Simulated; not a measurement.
# Li2S2, PBE: a self-consistent calculation at fixed positions

Program: an electronic-structure code (development build), plane waves with its own PAW datasets. The cell is a known structure type with other elements put in, at an estimated volume. It was generated, and needn't be a real material.

## Input

Lengths are in Å, energies in eV and positions fractional. Keys for the starting density, mixing and convergence are left out.

```yaml
crystal:
  lattice:
    - [3.479672, 0.0, 0.0]
    - [-1.739836, 3.013489, 0.0]
    - [0.0, 0.0, 5.806855]
  atoms:
    - { symbol: Li, position: [0.0, 0.0, 0.0] }
    - { symbol: Li, position: [0.0, 0.0, 0.5] }
    - { symbol: S, position: [0.33333, 0.66667, 0.25] }
    - { symbol: S, position: [0.66666, 0.33333, 0.75] }
kpoints:
  mp_grid: { grid: [6, 6, 3], shift: [0.0, 0.0, 0.0] }
magnetization:
  spin_polarized: false
scf:
  occupations: { method: fermi_dirac }
  lower_state_search: "off"
hamiltonian:
  pseudopotentials: { kind: paw }
  xc: pbe
basis:
  ecutwfc: 420
```

## Result

- Free energy: -2215.6121 eV per cell, -553.9030 eV per atom (its zero depends on the PAW datasets)
- Energy extrapolated to zero smearing: -2215.5430 eV per cell
- Valence electrons: 18
- k-points at the start of the run: 14
- Spin: not polarised

Electrons near each atom are the smooth valence density's integral over a sphere (radii in Å: Li 1.40, S 1.32). The spheres may overlap, only waves up to 11 Å⁻¹ are summed, and the values aren't ionic charges.

| Atom | Electrons |
|---|---|
| Li 1 | 3.04 |
| Li 2 | 3.04 |
| S 3 | 5.12 |
| S 4 | 5.12 |

Long-wave Fourier components of the smooth valence density, as its integral over the cell times exp(-iG·r), in electrons:

| h k l | d, Å | Re | Im |
|---|---|---|---|
| 0 1 0 | 3.014 | 1.12 | 0.00 |
| 1 0 0 | 3.014 | 1.12 | 0.00 |
| 1 -1 0 | 3.014 | 1.12 | 0.00 |
| 0 0 2 | 2.903 | -1.22 | 0.00 |
| 0 1 1 | 2.675 | 3.55 | 0.00 |
| 0 1 -1 | 2.675 | -3.55 | 0.00 |
| 1 0 1 | 2.675 | -3.55 | 0.00 |
| 1 0 -1 | 2.675 | 3.55 | 0.00 |
| 1 -1 1 | 2.675 | 3.55 | 0.00 |
| 1 -1 -1 | 2.675 | -3.55 | 0.00 |
| 0 1 2 | 2.091 | 3.98 | 0.00 |
| 0 1 -2 | 2.091 | 3.98 | 0.00 |
| 1 0 2 | 2.091 | 3.98 | 0.00 |
| 1 0 -2 | 2.091 | 3.98 | 0.00 |

This state isn't known to be the ground state.
